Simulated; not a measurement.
# MgSnRu2, a composed functional: a self-consistent calculation at fixed positions

Program: an electronic-structure code (development build), plane waves with its own PAW datasets. The cell is a known structure type with other elements put in, then strained and with its atoms displaced. It was generated, and needn't be a real material.

## Input

Lengths are in Å, energies in eV and positions fractional. Keys for the starting density, mixing and convergence are left out.

```yaml
crystal:
  lattice:
    - [-0.009565, 3.165779, 3.197812]
    - [3.155723, 0.008796, 3.179451]
    - [3.170562, 3.162258, -0.006043]
  atoms:
    - { symbol: Mg, position: [0.574487, 0.456694, 0.466106] }
    - { symbol: Sn, position: [0.995889, 0.022033, 0.986914] }
    - { symbol: Ru, position: [0.242103, 0.172825, 0.314636] }
    - { symbol: Ru, position: [0.756329, 0.679801, 0.799401] }
kpoints:
  mp_grid: { grid: [3, 3, 3], shift: [0, 0, 0] }
magnetization:
  spin_polarized: false
scf:
  occupations: { method: fermi_dirac }
hamiltonian:
  pseudopotentials: { kind: paw }
  xc: { preset: r2scan0, exx: 0.144 }
basis:
  ecutwfc: 500
```

## Result

The hybrid ran on the mesh above. Its free energy and density were then corrected to a 5×5×5 mesh, by adding the change that an r2SCAN run showed between the two meshes.

- Free energy: -19743.6929 eV per cell, -4935.9232 eV per atom (its zero depends on the PAW datasets)
- Valence electrons: 56
- k-points at the start of the run: 14
- Spin: not polarised

Electrons near each atom are the smooth valence density's integral over a sphere (radii in Å: Mg 1.40, Sn 1.40, Ru 1.40). The spheres may overlap, only waves up to 11 Å⁻¹ are summed, and the values aren't ionic charges.

| Atom | Electrons |
|---|---|
| Mg 1 | 9.47 |
| Sn 2 | 12.64 |
| Ru 3 | 15.26 |
| Ru 4 | 15.27 |

Long-wave Fourier components of the smooth valence density, as its integral over the cell times exp(-iG·r), in electrons:

| h k l | d, Å | Re | Im |
|---|---|---|---|
| 1 0 0 | 3.676 | 3.63 | 3.78 |
| 0 0 1 | 3.671 | 0.85 | -0.51 |
| 1 1 1 | 3.661 | 1.30 | -0.46 |
| 0 1 0 | 3.648 | 2.33 | -3.15 |
| 1 1 0 | 3.192 | -2.52 | -11.8 |
| 0 1 1 | 3.168 | -5.29 | 0.81 |
| 1 0 1 | 3.160 | -3.54 | 6.17 |
| 1 0 -1 | 2.257 | 23.7 | 0.69 |
| 2 1 1 | 2.250 | 25.4 | -1.12 |
| 0 1 -1 | 2.241 | 21.3 | 9.08 |
| 1 2 1 | 2.240 | 23.4 | 8.20 |
| 1 1 2 | 2.239 | 25.3 | -1.67 |
| 1 -1 0 | 2.235 | 22.7 | -9.21 |
| 2 1 0 | 1.927 | -0.50 | 2.42 |

This state isn't known to be the ground state.
